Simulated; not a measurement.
# SHo, r2SCAN: a self-consistent calculation at fixed positions

Program: an electronic-structure code (development build), plane waves with its own PAW datasets. The cell is a known structure type with other elements put in, then strained and with its atoms displaced. It was generated, and needn't be a real material.

## Input

Lengths are in Å, energies in eV and positions fractional. Keys for the starting density, mixing and convergence are left out.

```yaml
crystal:
  lattice:
    - [0.010712, 2.626502, 2.601916]
    - [2.636968, 0.007302, 2.605326]
    - [2.659554, 2.652498, -0.015284]
  atoms:
    - { symbol: S, position: [0.48897, 0.484504, 0.474771] }
    - { symbol: Ho, position: [0.042308, 0.920338, 0.034646] }
kpoints:
  mp_grid: { grid: [6, 6, 6], shift: [0.5, 0.5, 0.0] }
magnetization:
  spin_polarized: false
scf:
  occupations: { method: fermi_dirac, width: 0.0326 }
  lower_state_search: standard
hamiltonian:
  pseudopotentials: { kind: paw }
  xc: r2scan
basis:
  ecutwfc: 500
```

## Result

- Free energy: -12237.6591 eV per cell, -6118.8295 eV per atom (its zero depends on the PAW datasets)
- Energy extrapolated to zero smearing: -12237.6270 eV per cell
- Valence electrons: 27
- k-points at the start of the run: 108
- Spin: not polarised

Electrons near each atom are the smooth valence density's integral over a sphere (radii in Å: S 1.32, Ho 1.40). The spheres may overlap, only waves up to 11 Å⁻¹ are summed, and the values aren't ionic charges.

| Atom | Electrons |
|---|---|
| S 1 | 5.76 |
| Ho 2 | 19.30 |

Long-wave Fourier components of the smooth valence density, as the integral over the cell of the density times exp(-iG·r), in electrons:

| h k l | d, Å | Re | Im |
|---|---|---|---|
| 0 0 1 | 3.061 | 10.7 | -3.45 |
| 1 1 1 | 3.038 | 11.1 | -0.67 |
| 0 1 0 | 3.027 | 9.28 | 6.33 |
| 1 0 0 | 3.021 | 10.5 | -3.81 |
| 0 1 1 | 2.643 | 13.9 | 3.98 |
| 1 0 1 | 2.636 | 12.9 | -5.24 |
| 1 1 0 | 2.611 | 13.9 | 3.20 |
| 1 1 2 | 1.878 | 8.95 | -1.44 |
| 1 0 -1 | 1.862 | 9.08 | -0.46 |
| 0 1 -1 | 1.862 | 6.95 | 5.56 |
| 1 -1 0 | 1.855 | 6.64 | -5.89 |
| 1 2 1 | 1.853 | 7.88 | 4.43 |
| 2 1 1 | 1.848 | 8.66 | -1.87 |
| 0 1 2 | 1.600 | 6.71 | 0.39 |

This state isn't known to be the ground state. Spin polarisation was switched off, and a magnetic state may lie much lower.
